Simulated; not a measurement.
# YSi2Os2, r2SCAN: a self-consistent calculation at fixed positions

Program: an electronic-structure code (development build), plane waves with its own PAW datasets. The cell is a known structure type with other elements put in, at an estimated volume. It was generated, and needn't be a real material.

## Input

Lengths are in Å, energies in eV and positions fractional. Keys for the starting density, mixing and convergence are left out.

```yaml
crystal:
  lattice:
    - [0.0, 4.01606247, 0.0]
    - [4.01606247, 0.0, 0.0]
    - [2.00803074, 2.00803074, -4.94161963]
  atoms:
    - { symbol: "Y", position: [0.0, 0.0, 0.0] }
    - { symbol: Si, position: [0.375, 0.375, 0.25] }
    - { symbol: Si, position: [0.625, 0.625, 0.75] }
    - { symbol: Os, position: [0.75, 0.25, 0.5] }
    - { symbol: Os, position: [0.25, 0.75, 0.5] }
kpoints:
  mp_grid: { grid: [5, 5, 4], shift: [0.0, 0.0, 0.0] }
magnetization:
  spin_polarized: false
scf:
  occupations: { method: fermi_dirac }
  lower_state_search: "off"
hamiltonian:
  pseudopotentials: { kind: paw }
  xc: r2scan
basis:
  ecutwfc: 500
```

## Result

- Free energy: -27936.8943 eV per cell, -5587.3789 eV per atom (its zero depends on the PAW datasets)
- Energy extrapolated to zero smearing: -27936.8449 eV per cell
- Valence electrons: 51
- k-points at the start of the run: 33
- Spin: not polarised

Electrons near each atom are the smooth valence density's integral over a sphere (radii in Å: Y 1.40, Si 1.40, Os 1.40). The spheres may overlap, only waves up to 11 Å⁻¹ are summed, and the values aren't ionic charges.

| Atom | Electrons |
|---|---|
| Y 1 | 8.90 |
| Si 2 | 4.31 |
| Si 3 | 4.31 |
| Os 4 | 15.33 |
| Os 5 | 15.33 |

Long-wave Fourier components of the smooth valence density, as its integral over the cell times exp(-iG·r), in electrons:

| h k l | d, Å | Re | Im |
|---|---|---|---|
| 0 0 1 | 4.942 | -17.8 | 0.00 |
| 1 0 1 | 3.721 | 4.02 | 0.00 |
| 0 1 0 | 3.721 | 4.02 | 0.00 |
| 0 1 1 | 3.721 | 4.02 | 0.00 |
| 1 0 0 | 3.721 | 4.02 | 0.00 |
| 1 1 1 | 2.840 | -10.5 | 0.00 |
| 1 -1 0 | 2.840 | -10.5 | 0.00 |
| 1 0 2 | 2.547 | 5.13 | 0.00 |
| 0 1 2 | 2.547 | 5.13 | 0.00 |
| 0 1 -1 | 2.547 | 5.13 | 0.00 |
| 1 0 -1 | 2.547 | 5.13 | 0.00 |
| 0 0 2 | 2.471 | 17.2 | 0.00 |
| 1 1 2 | 2.462 | 18.3 | 0.00 |
| 1 1 0 | 2.462 | 18.3 | 0.00 |

This state isn't known to be the ground state.
